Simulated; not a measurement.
# Cu2F4, a composed functional: a self-consistent calculation at fixed positions

Program: an electronic-structure code (development build), plane waves with its own PAW datasets. The cell is a known structure type with other elements put in, at an estimated volume. It was generated, and needn't be a real material.

## Input

Lengths are in Å, energies in eV and positions fractional. Keys for the starting density, mixing and convergence are left out.

```yaml
crystal:
  lattice:
    - [4.904889, 0.0, 0.0]
    - [0.0, 4.904889, 0.0]
    - [0.0, 0.0, 3.331818]
  atoms:
    - { symbol: Cu, position: [0.0, 0.0, 0.0], spin: 1.0 }
    - { symbol: Cu, position: [0.5, 0.5, 0.5], spin: -1.0 }
    - { symbol: F, position: [0.3053, 0.3053, 0.0], spin: 0.0 }
    - { symbol: F, position: [0.1947, 0.8053, 0.5], spin: 0.0 }
    - { symbol: F, position: [0.6947, 0.6947, 0.0], spin: 0.0 }
    - { symbol: F, position: [0.8053, 0.1947, 0.5], spin: 0.0 }
kpoints:
  mp_grid: { grid: [4, 4, 5], shift: [0, 0, 0] }
magnetization:
  spin_polarized: true
scf:
  occupations: { method: fermi_dirac }
hamiltonian:
  pseudopotentials: { kind: paw }
  xc: { exchange: pbe, correlation: pbe, exx: { coeff: 0.411 } }
basis:
  ecutwfc: 420
```

## Result

- Free energy: -16480.2730 eV per cell, -2746.7122 eV per atom (its zero depends on the PAW datasets)
- Energy extrapolated to zero smearing: -16480.2730 eV per cell
- Valence electrons: 66
- k-points at the start of the run: 21
- Spin: collinear
- Total spin moment of the cell: about 0.0 μB

Electrons near each atom are the smooth valence density's integral over a sphere (radii in Å: Cu 1.40, F 0.96). The spheres may overlap, only waves up to 11 Å⁻¹ are summed, and the values aren't ionic charges. The spin moments are the program's own, from other spheres that don't overlap.

| Atom | Electrons | Spin moment, μB |
|---|---|---|
| Cu 1 | 17.95 | 0.91 |
| Cu 2 | 17.95 | -0.91 |
| F 3 | 6.76 | 0.01 |
| F 4 | 6.76 | -0.01 |
| F 5 | 6.76 | 0.01 |
| F 6 | 6.76 | -0.01 |

Long-wave Fourier components of the smooth valence density, as its integral over the cell times exp(-iG·r), in electrons:

| h k l | d, Å | Re | Im |
|---|---|---|---|
| 1 1 0 | 3.468 | 32.9 | 0.00 |
| 1 -1 0 | 3.468 | 32.9 | 0.00 |
| 0 1 1 | 2.756 | 20.4 | 0.00 |
| 0 1 -1 | 2.756 | 20.4 | 0.00 |
| 1 0 1 | 2.756 | 20.4 | 0.00 |
| 1 0 -1 | 2.756 | 20.4 | 0.00 |
| 0 2 0 | 2.452 | 11.2 | 0.00 |
| 2 0 0 | 2.452 | 11.2 | 0.00 |
| 1 1 1 | 2.403 | -16.8 | 0.00 |
| 1 1 -1 | 2.403 | -16.8 | 0.00 |
| 1 -1 1 | 2.403 | 16.8 | 0.00 |
| 1 -1 -1 | 2.403 | 16.8 | 0.00 |
| 1 2 0 | 2.193 | 10.8 | 0.00 |
| 1 -2 0 | 2.193 | -10.8 | 0.00 |

This state isn't known to be the ground state.
